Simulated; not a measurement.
# Te2OsSc6, PBEsol with spin-orbit coupling: a self-consistent calculation at fixed positions

Program: an electronic-structure code (development build), plane waves with its own PAW datasets. The cell matches entry 4344168 of the Crystallography Open Database, at 1.024 times its volume per atom.

## Input

Lengths are in Å, energies in eV and positions fractional. Keys for the starting density, mixing and convergence are left out.

```yaml
crystal:
  lattice:
    - [7.686542, 0.0, 0.0]
    - [-3.843271, 6.656745, 0.0]
    - [0.0, 0.0, 3.894165]
  atoms:
    - { symbol: Te, position: [0.3333, 0.6667, 0.0] }
    - { symbol: Te, position: [0.6667, 0.3333, 0.0] }
    - { symbol: Os, position: [0.0, 0.0, 0.5] }
    - { symbol: Sc, position: [0.6126, 0.0, 0.5] }
    - { symbol: Sc, position: [0.3874, 0.3874, 0.5] }
    - { symbol: Sc, position: [0.0, 0.6126, 0.5] }
    - { symbol: Sc, position: [0.2386, 0.0, 0.0] }
    - { symbol: Sc, position: [0.7614, 0.7614, 0.0] }
    - { symbol: Sc, position: [0.0, 0.2386, 0.0] }
kpoints:
  mp_grid: { grid: [3, 3, 5], shift: [0.0, 0.0, 0.0] }
magnetization:
  noncollinear: true
  spin_orbit: true
scf:
  occupations: { method: fermi_dirac }
hamiltonian:
  pseudopotentials: { kind: paw_fr }
  xc: pbesol
basis:
  ecutwfc: 420
```

## Result

- Free energy: -37763.3658 eV per cell, -4195.9295 eV per atom (its zero depends on the PAW datasets)
- Energy extrapolated to zero smearing: -37763.2072 eV per cell
- Valence electrons: 114
- k-points at the start of the run: 12
- Spin: spinor wavefunctions, with every site's spin moment under 0.01 μB

Electrons near each atom are the smooth valence density's integral over a sphere (radii in Å: Te 1.40, Os 1.40, Sc 1.40). The spheres may overlap, only waves up to 11 Å⁻¹ are summed, and the values aren't ionic charges.

| Atom | Electrons |
|---|---|
| Te 1 | 14.27 |
| Te 2 | 14.27 |
| Os 3 | 14.94 |
| Sc 4 | 9.50 |
| Sc 5 | 9.50 |
| Sc 6 | 9.50 |
| Sc 7 | 9.70 |
| Sc 8 | 9.70 |
| Sc 9 | 9.70 |

Long-wave Fourier components of the smooth valence density, as its integral over the cell times exp(-iG·r), in electrons:

| h k l | d, Å | Re | Im |
|---|---|---|---|
| 0 1 0 | 6.657 | 6.23 | 0.00 |
| 1 0 0 | 6.657 | 6.23 | 0.00 |
| 1 -1 0 | 6.657 | 6.22 | 0.00 |
| 0 0 1 | 3.894 | 11.3 | 0.00 |
| 1 1 0 | 3.843 | 17.0 | 3.27 |
| 1 -2 0 | 3.843 | 17.0 | 3.27 |
| 2 -1 0 | 3.843 | 17.0 | -3.27 |
| 0 1 1 | 3.361 | -8.93 | 0.00 |
| 0 1 -1 | 3.361 | -8.93 | 0.00 |
| 1 0 1 | 3.361 | -8.93 | 0.00 |
| 1 0 -1 | 3.361 | -8.93 | 0.00 |
| 1 -1 1 | 3.361 | -8.94 | 0.00 |
| 1 -1 -1 | 3.361 | -8.94 | 0.00 |
| 0 2 0 | 3.328 | 1.92 | 0.00 |

This state isn't known to be the ground state.
